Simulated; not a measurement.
# CaK2C2O6, LDA: a self-consistent calculation at fixed positions

Program: an electronic-structure code (development build), plane waves with its own PAW datasets. The cell is a slab in vacuum. It was generated, and needn't be a real material.

## Input

Lengths are in Å, energies in eV and positions fractional. Keys for the starting density, mixing and convergence are left out.

```yaml
crystal:
  lattice:
    - [5.481569, 0.0, 0.0]
    - [2.741128, 6.360046, 0.0]
    - [0.0, 0.0, 20.78711414]
  atoms:
    - { symbol: Ca, position: [0.198697, 0.103543, 0.49788268] }
    - { symbol: K, position: [0.496786, 0.509124, 0.54603964] }
    - { symbol: K, position: [0.911541, 0.683783, 0.45204358] }
    - { symbol: C, position: [0.609311, 0.272224, 0.40890717] }
    - { symbol: C, position: [0.787653, 0.92294, 0.59109283] }
    - { symbol: O, position: [0.050191, 0.394985, 0.57004491] }
    - { symbol: O, position: [0.815809, 0.287702, 0.43609431] }
    - { symbol: O, position: [0.415681, 0.262874, 0.43831048] }
    - { symbol: O, position: [0.359751, 0.78467, 0.43043348] }
    - { symbol: O, position: [0.998056, 0.90357, 0.55721243] }
    - { symbol: O, position: [0.592109, 0.910868, 0.56212315] }
kpoints:
  mp_grid: { grid: [4, 3, 1], shift: [0.5, 0.0, 0.0] }
magnetization:
  spin_polarized: false
scf:
  occupations: { method: fermi_dirac, width: 0.0613 }
  lower_state_search: "off"
hamiltonian:
  pseudopotentials: { kind: paw }
  xc: lda
efield:
  axis: 3
  dipole_correction: true
basis:
  ecutwfc: 420
```

## Result

- Free energy: -8576.6012 eV per cell, -779.6910 eV per atom (its zero depends on the PAW datasets)
- Energy extrapolated to zero smearing: -8576.5146 eV per cell
- Valence electrons: 72
- k-points at the start of the run: 6
- Spin: not polarised

Electrons near each atom are the smooth valence density's integral over a sphere (radii in Å: Ca 1.40, K 1.40, C 1.06, O 0.95). The spheres may overlap, only waves up to 11 Å⁻¹ are summed, and the values aren't ionic charges.

| Atom | Electrons |
|---|---|
| Ca 1 | 8.52 |
| K 2 | 7.81 |
| K 3 | 7.82 |
| C 4 | 5.00 |
| C 5 | 4.93 |
| O 6 | 5.34 |
| O 7 | 5.79 |
| O 8 | 5.89 |
| O 9 | 5.33 |
| O 10 | 5.79 |
| O 11 | 5.86 |

Long-wave Fourier components of the smooth valence density, as its integral over the cell times exp(-iG·r), in electrons:

| h k l | d, Å | Re | Im |
|---|---|---|---|
| 0 0 1 | 20.787 | -66.3 | -0.42 |
| 0 0 2 | 10.394 | 50.7 | 0.70 |
| 0 0 3 | 6.929 | -29.5 | -0.76 |
| 0 1 0 | 6.360 | 2.84 | -2.20 |
| 0 1 1 | 6.082 | -5.99 | 4.14 |
| 0 1 -1 | 6.082 | 0.67 | -0.15 |
| 0 1 2 | 5.425 | 7.88 | -5.10 |
| 0 1 -2 | 5.425 | -3.40 | 2.10 |
| 0 0 4 | 5.197 | 7.67 | 0.57 |
| 1 1 0 | 5.034 | -0.65 | -0.25 |
| 1 0 0 | 5.034 | -0.02 | 0.18 |
| 1 1 1 | 4.893 | -0.26 | -2.10 |
| 1 1 -1 | 4.893 | 1.80 | 3.87 |
| 1 0 1 | 4.893 | -1.12 | 3.43 |

This state isn't known to be the ground state.
